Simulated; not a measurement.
# CaTiO3, ωPBEh: a self-consistent calculation at fixed positions

Program: an electronic-structure code (development build), plane waves with its own PAW datasets. The cell is strained, with displaced atoms. It was generated, and needn't be a real material.

## Input

Lengths are in Å, energies in eV and positions fractional. Keys for the starting density, mixing and convergence are left out.

```yaml
crystal:
  lattice:
    - [3.741476, -0.009282, -0.001959]
    - [-0.009282, 3.735165, 0.004577]
    - [-0.001959, 0.004577, 3.7419]
  atoms:
    - { symbol: Ca, position: [0.972001, 0.016794, 0.99971] }
    - { symbol: Ti, position: [0.489223, 0.500181, 0.531006], spin: 1.0 }
    - { symbol: O, position: [0.511779, 0.507669, 0.998587] }
    - { symbol: O, position: [0.987432, 0.480686, 0.517657] }
    - { symbol: O, position: [0.505456, 0.987049, 0.516864] }
kpoints:
  mp_grid: { grid: [3, 3, 3], shift: [0, 0, 0] }
magnetization:
  spin_polarized: true
scf:
  occupations: { method: gaussian, width: 0.0867 }
hamiltonian:
  pseudopotentials: { kind: paw }
  xc: wpbeh
basis:
  ecutwfc: 420
```

## Result

The hybrid ran on the mesh above. Its free energy and density were then corrected to a 5×5×5 mesh, by adding the change that a PBE run showed between the two meshes.

- Free energy: -6029.0241 eV per cell, -1205.8048 eV per atom (its zero depends on the PAW datasets)
- Valence electrons: 40
- k-points at the start of the run: 14
- Spin: collinear, with every site's spin moment under 0.01 μB

Electrons near each atom are the smooth valence density's integral over a sphere (radii in Å: Ca 1.40, Ti 1.40, O 0.95). The spheres may overlap, only waves up to 11 Å⁻¹ are summed, and the values aren't ionic charges.

| Atom | Electrons |
|---|---|
| Ca 1 | 8.43 |
| Ti 2 | 13.04 |
| O 3 | 5.89 |
| O 4 | 5.87 |
| O 5 | 5.87 |

Long-wave Fourier components of the smooth valence density, as its integral over the cell times exp(-iG·r), in electrons:

| h k l | d, Å | Re | Im |
|---|---|---|---|
| 0 0 1 | 3.742 | -6.61 | 2.79 |
| 1 0 0 | 3.741 | -6.88 | 1.57 |
| 0 1 0 | 3.735 | -6.81 | -0.65 |
| 1 -1 0 | 2.650 | 7.06 | 2.41 |
| 1 0 -1 | 2.647 | 7.02 | 2.42 |
| 0 1 1 | 2.647 | 7.10 | -1.49 |
| 1 0 1 | 2.644 | 7.07 | -0.11 |
| 0 1 -1 | 2.640 | 7.04 | 1.13 |
| 1 1 0 | 2.637 | 7.25 | -0.76 |
| 1 -1 -1 | 2.165 | 9.04 | -0.20 |
| 1 -1 1 | 2.160 | 8.74 | 0.45 |
| 1 1 1 | 2.156 | 8.96 | 0.69 |
| 1 1 -1 | 2.154 | 8.89 | 0.03 |
| 0 0 2 | 1.871 | 15.5 | -2.76 |

This state isn't known to be the ground state. A hybrid can settle in a wrong state on a partly filled d or f shell, so these values are doubtful.
